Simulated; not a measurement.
# Li2Cl2H4O4, r2SCAN: a self-consistent calculation at fixed positions

Program: an electronic-structure code (development build), plane waves with its own PAW datasets. The cell is a known structure type with other elements put in, at an estimated volume. It was generated, and needn't be a real material.

## Input

Lengths are in Å, energies in eV and positions fractional. Keys for the starting density, mixing and convergence are left out.

```yaml
crystal:
  lattice:
    - [0.0, 5.593391, 0.0]
    - [4.926854, -2.796696, 0.0]
    - [2.159196, 0.0, -6.544511]
  atoms:
    - { symbol: Li, position: [0.2503, 0.0, 0.0] }
    - { symbol: Li, position: [0.7497, 0.0, 0.0] }
    - { symbol: Cl, position: [0.80832, 0.61664, 0.73192] }
    - { symbol: Cl, position: [0.19168, 0.38336, 0.26808] }
    - { symbol: H, position: [0.663, 0.692, 0.581] }
    - { symbol: H, position: [0.971, 0.308, 0.419] }
    - { symbol: H, position: [0.337, 0.308, 0.419] }
    - { symbol: H, position: [0.029, 0.692, 0.581] }
    - { symbol: O, position: [0.9156, 0.8312, 0.8565] }
    - { symbol: O, position: [0.0844, 0.1688, 0.1435] }
    - { symbol: O, position: [0.6438, 0.2876, 0.8444] }
    - { symbol: O, position: [0.3562, 0.7124, 0.1556] }
kpoints:
  mp_grid: { grid: [4, 4, 3], shift: [0.0, 0.0, 0.5] }
magnetization:
  spin_polarized: false
scf:
  occupations: { method: fermi_dirac }
  lower_state_search: "off"
hamiltonian:
  pseudopotentials: { kind: paw }
  xc: r2scan
basis:
  ecutwfc: 500
```

## Result

- Free energy: -4897.8698 eV per cell, -408.1558 eV per atom (its zero depends on the PAW datasets)
- Energy extrapolated to zero smearing: -4897.8136 eV per cell
- Valence electrons: 48
- k-points at the start of the run: 17
- Spin: not polarised

Electrons near each atom are the smooth valence density's integral over a sphere (radii in Å: Li 1.40, Cl 1.28, H 0.66, O 0.95). The spheres may overlap, only waves up to 11 Å⁻¹ are summed, and the values aren't ionic charges.

| Atom | Electrons |
|---|---|
| Li 1 | 3.12 |
| Li 2 | 3.12 |
| Cl 3 | 7.85 |
| Cl 4 | 7.85 |
| H 5 | 0.67 |
| H 6 | 0.67 |
| H 7 | 0.67 |
| H 8 | 0.67 |
| O 9 | 5.83 |
| O 10 | 5.83 |
| O 11 | 5.82 |
| O 12 | 5.82 |

Long-wave Fourier components of the smooth valence density, as its integral over the cell times exp(-iG·r), in electrons:

| h k l | d, Å | Re | Im |
|---|---|---|---|
| 0 0 1 | 6.545 | 14.0 | 0.00 |
| 1 0 0 | 4.801 | 6.96 | 0.00 |
| 1 -1 0 | 4.801 | 6.96 | 0.00 |
| 0 1 0 | 4.679 | -1.03 | 0.00 |
| 0 1 1 | 4.538 | 1.77 | 0.00 |
| 1 -1 -1 | 4.207 | -18.9 | 0.00 |
| 1 0 1 | 4.207 | -18.9 | 0.00 |
| 1 0 -1 | 3.605 | 19.0 | 0.00 |
| 1 -1 1 | 3.605 | 19.0 | 0.00 |
| 0 1 -1 | 3.343 | 11.7 | 0.00 |
| 0 0 2 | 3.272 | -7.17 | 0.00 |
| 0 1 2 | 3.192 | 11.4 | 0.00 |
| 1 -1 -2 | 2.932 | -10.3 | 0.00 |
| 1 0 2 | 2.932 | -10.3 | 0.00 |

This state isn't known to be the ground state.
